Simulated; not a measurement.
# Sr4Ti2O8, PBE +U: a self-consistent calculation at fixed positions

Program: an electronic-structure code (development build), plane waves with its own PAW datasets. The cell matches entry 1517788 of the Crystallography Open Database, at 1.008 times its volume per atom.

## Input

Lengths are in Å, energies in eV and positions fractional. Keys for the starting density, mixing and convergence are left out.

```yaml
crystal:
  lattice:
    - [0.0, 3.89401649, 0.0]
    - [1.94700825, -1.94700825, 6.31624714]
    - [-3.89401649, 0.0, 12.63249429]
  atoms:
    - { symbol: Sr, position: [0.1775, 0.355, 0.1775] }
    - { symbol: Sr, position: [0.6775, 0.355, 0.6775] }
    - { symbol: Sr, position: [0.3225, 0.645, 0.3225] }
    - { symbol: Sr, position: [0.8225, 0.645, 0.8225] }
    - { symbol: Ti, position: [0.0, 0.0, 0.0] }
    - { symbol: Ti, position: [0.5, 0.0, 0.5] }
    - { symbol: O, position: [0.0, 0.0, 0.5] }
    - { symbol: O, position: [0.5, 0.0, 0.0] }
    - { symbol: O, position: [0.25, 0.5, 0.75] }
    - { symbol: O, position: [0.75, 0.5, 0.25] }
    - { symbol: O, position: [0.076, 0.152, 0.076] }
    - { symbol: O, position: [0.576, 0.152, 0.576] }
    - { symbol: O, position: [0.424, 0.848, 0.424] }
    - { symbol: O, position: [0.924, 0.848, 0.924] }
kpoints:
  mp_grid: { grid: [5, 5, 3], shift: [0.0, 0.0, 0.0] }
magnetization:
  spin_polarized: true
scf:
  occupations: { method: cold, width: 0.041 }
hamiltonian:
  pseudopotentials: { kind: paw }
  xc: pbe
  hubbard:
    projectors: atomic
    sites:
      - { species: Ti, l: d, u_eff: 5.82 }
      - { species: O, l: p, u_eff: 6.54 }
basis:
  ecutwfc: 420
```

## Result

- Free energy: -23715.8768 eV per cell, -1693.9912 eV per atom (its zero depends on the PAW datasets)
- Energy extrapolated to zero smearing: -23715.8768 eV per cell
- Valence electrons: 112
- k-points at the start of the run: 24
- Spin: collinear, with every site's spin moment under 0.01 μB

Electrons near each atom are the smooth valence density's integral over a sphere (radii in Å: Sr 1.40, Ti 1.40, O 0.95). The spheres may overlap, only waves up to 11 Å⁻¹ are summed, and the values aren't ionic charges.

| Atom | Electrons |
|---|---|
| Sr 1 | 8.05 |
| Sr 2 | 8.05 |
| Sr 3 | 8.05 |
| Sr 4 | 8.05 |
| Ti 5 | 12.03 |
| Ti 6 | 12.03 |
| O 7 | 5.86 |
| O 8 | 5.86 |
| O 9 | 5.86 |
| O 10 | 5.86 |
| O 11 | 5.77 |
| O 12 | 5.77 |
| O 13 | 5.77 |
| O 14 | 5.77 |

Long-wave Fourier components of the smooth valence density, as its integral over the cell times exp(-iG·r), in electrons:

| h k l | d, Å | Re | Im |
|---|---|---|---|
| 0 1 2 | 6.316 | 27.9 | 0.00 |
| 0 0 2 | 3.721 | 14.0 | 0.00 |
| 0 1 0 | 3.721 | 14.0 | 0.00 |
| 1 0 1 | 3.721 | 14.0 | 0.00 |
| 1 -1 -1 | 3.721 | 14.0 | 0.00 |
| 0 2 4 | 3.158 | 1.22 | 0.00 |
| 0 1 4 | 2.859 | 12.3 | 0.00 |
| 0 2 2 | 2.859 | 12.3 | 0.00 |
| 1 1 3 | 2.859 | 12.3 | 0.00 |
| 1 -2 -3 | 2.859 | 12.3 | 0.00 |
| 1 0 -1 | 2.753 | 30.0 | 0.00 |
| 1 -1 1 | 2.753 | 30.0 | 0.00 |
| 1 0 3 | 2.524 | -13.3 | 0.00 |
| 1 -1 -3 | 2.524 | -13.3 | 0.00 |

This state isn't known to be the ground state.
